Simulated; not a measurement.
# Si2SrPd2, a composed functional: a self-consistent calculation at fixed positions

Program: an electronic-structure code (development build), plane waves with its own PAW datasets. The cell is strained, with displaced atoms. It was generated, and needn't be a real material.

## Input

Lengths are in Å, energies in eV and positions fractional. Keys for the starting density, mixing and convergence are left out.

```yaml
crystal:
  lattice:
    - [0.033419, 4.344352, -0.004774]
    - [4.306127, 0.033419, -0.036335]
    - [2.211402, 2.194356, -5.00811]
  atoms:
    - { symbol: Si, position: [0.395045, 0.348387, 0.253587] }
    - { symbol: Si, position: [0.652167, 0.615739, 0.723541] }
    - { symbol: Sr, position: [0.984425, 0.983134, 0.012883] }
    - { symbol: Pd, position: [0.711962, 0.210354, 0.509407] }
    - { symbol: Pd, position: [0.231177, 0.749539, 0.499059] }
kpoints:
  mp_grid: { grid: [3, 3, 2], shift: [0, 0, 0] }
magnetization:
  spin_polarized: false
scf:
  occupations: { method: fermi_dirac, width: 0.0132 }
hamiltonian:
  pseudopotentials: { kind: paw }
  xc: { preset: r2scan0, exx: 0.184 }
basis:
  ecutwfc: 500
```

## Result

The hybrid ran on the mesh above. Its free energy and density were then corrected to a 5×5×4 mesh, by adding the change that an r2SCAN run showed between the two meshes.

- Free energy: -18806.2202 eV per cell, -3761.2440 eV per atom (its zero depends on the PAW datasets)
- Valence electrons: 54
- k-points at the start of the run: 10
- Spin: not polarised

Electrons near each atom are the smooth valence density's integral over a sphere (radii in Å: Si 1.40, Sr 1.40, Pd 1.40). The spheres may overlap, only waves up to 11 Å⁻¹ are summed, and the values aren't ionic charges.

| Atom | Electrons |
|---|---|
| Si 1 | 3.50 |
| Si 2 | 3.59 |
| Sr 3 | 8.07 |
| Pd 4 | 17.60 |
| Pd 5 | 17.59 |

Long-wave Fourier components of the smooth valence density, as its integral over the cell times exp(-iG·r), in electrons:

| h k l | d, Å | Re | Im |
|---|---|---|---|
| 0 0 1 | 4.987 | -23.8 | 0.20 |
| 1 0 1 | 3.986 | 4.37 | 0.41 |
| 1 0 0 | 3.980 | 1.78 | 0.70 |
| 0 1 1 | 3.977 | 1.02 | -0.59 |
| 0 1 0 | 3.929 | 6.92 | 0.79 |
| 1 1 1 | 3.082 | -15.7 | -5.86 |
| 1 -1 0 | 3.035 | -16.8 | -1.90 |
| 0 1 2 | 2.653 | 6.14 | 0.14 |
| 1 0 2 | 2.643 | 5.03 | -0.26 |
| 1 0 -1 | 2.638 | 6.68 | 0.84 |
| 1 1 2 | 2.637 | 23.7 | 5.34 |
| 0 1 -1 | 2.610 | 1.58 | 0.26 |
| 1 1 0 | 2.606 | 22.9 | 6.88 |
| 1 -1 -1 | 2.604 | 24.2 | 1.96 |

This state isn't known to be the ground state.
